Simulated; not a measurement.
# Cd4As6I2, a composed functional: a self-consistent calculation at fixed positions

Program: an electronic-structure code (development build), plane waves with its own PAW datasets. The cell is strained, with displaced atoms. It was generated, and needn't be a real material.

## Input

Lengths are in Å, energies in eV and positions fractional. Keys for the starting density, mixing and convergence are left out.

```yaml
crystal:
  lattice:
    - [4.181482, 4.75539, 0.017798]
    - [4.250409, -4.815998, -0.011743]
    - [1.463276, -0.034622, -8.14095]
  atoms:
    - { symbol: Cd, position: [0.379477, 0.091843, 0.67028] }
    - { symbol: Cd, position: [0.929211, 0.580429, 0.784745] }
    - { symbol: Cd, position: [0.640009, 0.93458, 0.248119] }
    - { symbol: Cd, position: [0.166322, 0.358813, 0.210041] }
    - { symbol: As, position: [0.146924, 0.106849, 0.042851] }
    - { symbol: As, position: [0.943518, 0.820345, 0.474024] }
    - { symbol: As, position: [0.808439, 0.930024, 0.975869] }
    - { symbol: As, position: [0.062781, 0.204337, 0.506546] }
    - { symbol: As, position: [0.751377, 0.192748, 0.767056] }
    - { symbol: As, position: [0.233533, 0.762406, 0.271085] }
    - { symbol: I, position: [0.399252, 0.580774, 0.750192] }
    - { symbol: I, position: [0.626719, 0.4203, 0.230988] }
kpoints:
  mp_grid: { grid: [3, 3, 3], shift: [0.5, 0.5, 0.0] }
magnetization:
  spin_polarized: false
scf:
  occupations: { method: fermi_dirac }
  lower_state_search: "off"
hamiltonian:
  pseudopotentials: { kind: paw }
  xc: { exchange: { b88: 0.57, rpw86: 0.43 }, correlation: lda }
basis:
  ecutwfc: 420
```

## Result

- Free energy: -78056.5809 eV per cell, -6504.7151 eV per atom (its zero depends on the PAW datasets)
- Energy extrapolated to zero smearing: -78056.5722 eV per cell
- Valence electrons: 204
- k-points at the start of the run: 14
- Spin: not polarised

Electrons near each atom are the smooth valence density's integral over a sphere (radii in Å: Cd 1.40, As 1.40, I 1.40). The spheres may overlap, only waves up to 11 Å⁻¹ are summed, and the values aren't ionic charges.

| Atom | Electrons |
|---|---|
| Cd 1 | 18.70 |
| Cd 2 | 18.68 |
| Cd 3 | 18.82 |
| Cd 4 | 19.04 |
| As 5 | 14.19 |
| As 6 | 14.03 |
| As 7 | 14.26 |
| As 8 | 14.05 |
| As 9 | 14.10 |
| As 10 | 14.01 |
| I 11 | 15.13 |
| I 12 | 15.16 |

Long-wave Fourier components of the smooth valence density, as its integral over the cell times exp(-iG·r), in electrons:

| h k l | d, Å | Re | Im |
|---|---|---|---|
| 0 0 1 | 8.142 | 1.01 | -5.34 |
| 0 1 0 | 6.311 | 16.5 | -10.3 |
| 1 0 0 | 6.230 | 17.8 | -3.10 |
| 0 1 1 | 5.359 | 3.07 | -7.74 |
| 1 0 1 | 5.286 | -10.6 | 11.7 |
| 1 -1 0 | 4.785 | 11.1 | 9.86 |
| 0 1 -1 | 4.685 | -6.24 | 3.24 |
| 1 0 -1 | 4.667 | 7.03 | 8.96 |
| 1 1 0 | 4.150 | -15.0 | 10.0 |
| 1 -1 -1 | 4.136 | -16.6 | 25.7 |
| 1 -1 1 | 4.115 | 27.7 | -1.69 |
| 0 0 2 | 4.071 | -55.7 | -11.7 |
| 1 1 1 | 3.993 | -0.18 | 2.32 |
| 0 1 2 | 3.659 | 13.6 | -9.95 |

This state isn't known to be the ground state.
